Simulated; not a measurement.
# PAs, r2SCAN: a self-consistent calculation at fixed positions

Program: an electronic-structure code (development build), plane waves with its own PAW datasets. The cell is a crystal's, with a point defect. It was generated, and needn't be a real material.

## Input

Lengths are in Å, energies in eV and positions fractional. Keys for the starting density, mixing and convergence are left out.

```yaml
crystal:
  lattice:
    - [-0.076594, 2.885633, 2.875724]
    - [2.758412, -0.002895, 2.802024]
    - [2.760863, 2.814384, -0.005346]
  atoms:
    - { symbol: P, position: [0.016858, 0.013436, 0.984933] }
    - { symbol: As, position: [0.280113, 0.259686, 0.231906] }
kpoints:
  mp_grid: { grid: [5, 6, 6], shift: [0.0, 0.5, 0.5] }
magnetization:
  spin_polarized: false
scf:
  occupations: { method: fermi_dirac }
  lower_state_search: "off"
hamiltonian:
  pseudopotentials: { kind: paw }
  xc: r2scan
basis:
  ecutwfc: 500
```

## Result

- Free energy: -5622.5539 eV per cell, -2811.2770 eV per atom (its zero depends on the PAW datasets)
- Energy extrapolated to zero smearing: -5622.5361 eV per cell
- Valence electrons: 20
- k-points at the start of the run: 90
- Spin: not polarised

Electrons near each atom are the smooth valence density's integral over a sphere (radii in Å: P 1.39, As 1.40). The spheres may overlap, only waves up to 11 Å⁻¹ are summed, and the values aren't ionic charges.

| Atom | Electrons |
|---|---|
| P 1 | 4.48 |
| As 2 | 14.05 |

Long-wave Fourier components of the smooth valence density, as its integral over the cell times exp(-iG·r), in electrons:

| h k l | d, Å | Re | Im |
|---|---|---|---|
| 1 0 0 | 3.353 | 0.14 | -10.7 |
| 0 0 1 | 3.243 | 3.21 | -10.2 |
| 0 1 0 | 3.239 | 1.38 | -10.6 |
| 1 1 1 | 3.234 | 3.41 | 10.2 |
| 1 0 1 | 2.850 | -8.12 | 0.71 |
| 1 1 0 | 2.840 | -7.87 | 2.09 |
| 0 1 1 | 2.796 | -8.08 | -0.50 |
| 2 1 1 | 2.036 | 7.26 | -2.41 |
| 1 -1 0 | 2.022 | 7.53 | -0.94 |
| 1 0 -1 | 2.021 | 7.24 | -2.23 |
| 0 1 -1 | 1.989 | 7.29 | -1.29 |
| 1 1 2 | 1.971 | 7.34 | -0.16 |
| 1 2 1 | 1.966 | 7.17 | -1.43 |
| 2 0 1 | 1.743 | 1.58 | 5.92 |

This state isn't known to be the ground state.
